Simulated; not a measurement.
# W2Hg2O8, PBE: a self-consistent calculation at fixed positions

Program: an electronic-structure code (development build), plane waves with its own PAW datasets. The cell matches entry 2012578 of the Crystallography Open Database, at 1.012 times its volume per atom.

## Input

Lengths are in Å, energies in eV and positions fractional. Keys for the starting density, mixing and convergence are left out.

```yaml
crystal:
  lattice:
    - [0.0, 6.031484, 0.0]
    - [5.711846, -3.015742, 0.0]
    - [2.035174, 0.0, -4.747964]
  atoms:
    - { symbol: W, position: [0.1868, 1.0, 0.75] }
    - { symbol: W, position: [0.8132, 0.0, 0.25] }
    - { symbol: Hg, position: [0.5, 0.5, 0.0] }
    - { symbol: Hg, position: [0.0, 0.5, 0.5] }
    - { symbol: O, position: [0.1884, 0.1932, 0.9709] }
    - { symbol: O, position: [0.9952, 0.8068, 0.5291] }
    - { symbol: O, position: [0.8116, 0.8068, 0.0291] }
    - { symbol: O, position: [0.0048, 0.1932, 0.4709] }
    - { symbol: O, position: [0.4811, 0.2302, 0.5277] }
    - { symbol: O, position: [0.2509, 0.7698, 0.9723] }
    - { symbol: O, position: [0.5189, 0.7698, 0.4723] }
    - { symbol: O, position: [0.7491, 0.2302, 0.0277] }
kpoints:
  mp_grid: { grid: [4, 4, 4], shift: [0.0, 0.0, 0.0] }
magnetization:
  spin_polarized: false
scf:
  occupations: { method: fermi_dirac }
  lower_state_search: "off"
hamiltonian:
  pseudopotentials: { kind: paw }
  xc: pbe
basis:
  ecutwfc: 420
```

## Result

- Free energy: -52934.7868 eV per cell, -4411.2322 eV per atom (its zero depends on the PAW datasets)
- Energy extrapolated to zero smearing: -52934.7868 eV per cell
- Valence electrons: 116
- k-points at the start of the run: 24
- Spin: not polarised

Electrons near each atom are the smooth valence density's integral over a sphere (radii in Å: W 1.40, Hg 1.40, O 0.95). The spheres may overlap, only waves up to 11 Å⁻¹ are summed, and the values aren't ionic charges.

| Atom | Electrons |
|---|---|
| W 1 | 13.73 |
| W 2 | 13.73 |
| Hg 3 | 18.57 |
| Hg 4 | 18.57 |
| O 5 | 5.76 |
| O 6 | 5.76 |
| O 7 | 5.76 |
| O 8 | 5.76 |
| O 9 | 5.75 |
| O 10 | 5.75 |
| O 11 | 5.75 |
| O 12 | 5.75 |

Long-wave Fourier components of the smooth valence density, as its integral over the cell times exp(-iG·r), in electrons:

| h k l | d, Å | Re | Im |
|---|---|---|---|
| 0 1 0 | 5.250 | -1.58 | 0.00 |
| 1 0 0 | 5.230 | 12.4 | 0.00 |
| 1 -1 0 | 5.230 | 12.4 | 0.00 |
| 1 0 1 | 3.919 | -5.65 | 0.00 |
| 1 -1 -1 | 3.919 | 5.65 | 0.00 |
| 1 0 -1 | 3.215 | -40.2 | 0.00 |
| 1 -1 1 | 3.215 | 40.2 | 0.00 |
| 1 1 1 | 3.071 | 38.7 | 0.00 |
| 1 -2 -1 | 3.071 | -38.7 | 0.00 |
| 1 1 0 | 3.027 | 8.54 | 0.00 |
| 1 -2 0 | 3.027 | 8.54 | 0.00 |
| 2 -1 0 | 3.016 | -29.9 | 0.00 |
| 0 2 0 | 2.625 | 6.44 | 0.00 |
| 2 0 0 | 2.615 | 15.5 | 0.00 |

This state isn't known to be the ground state.
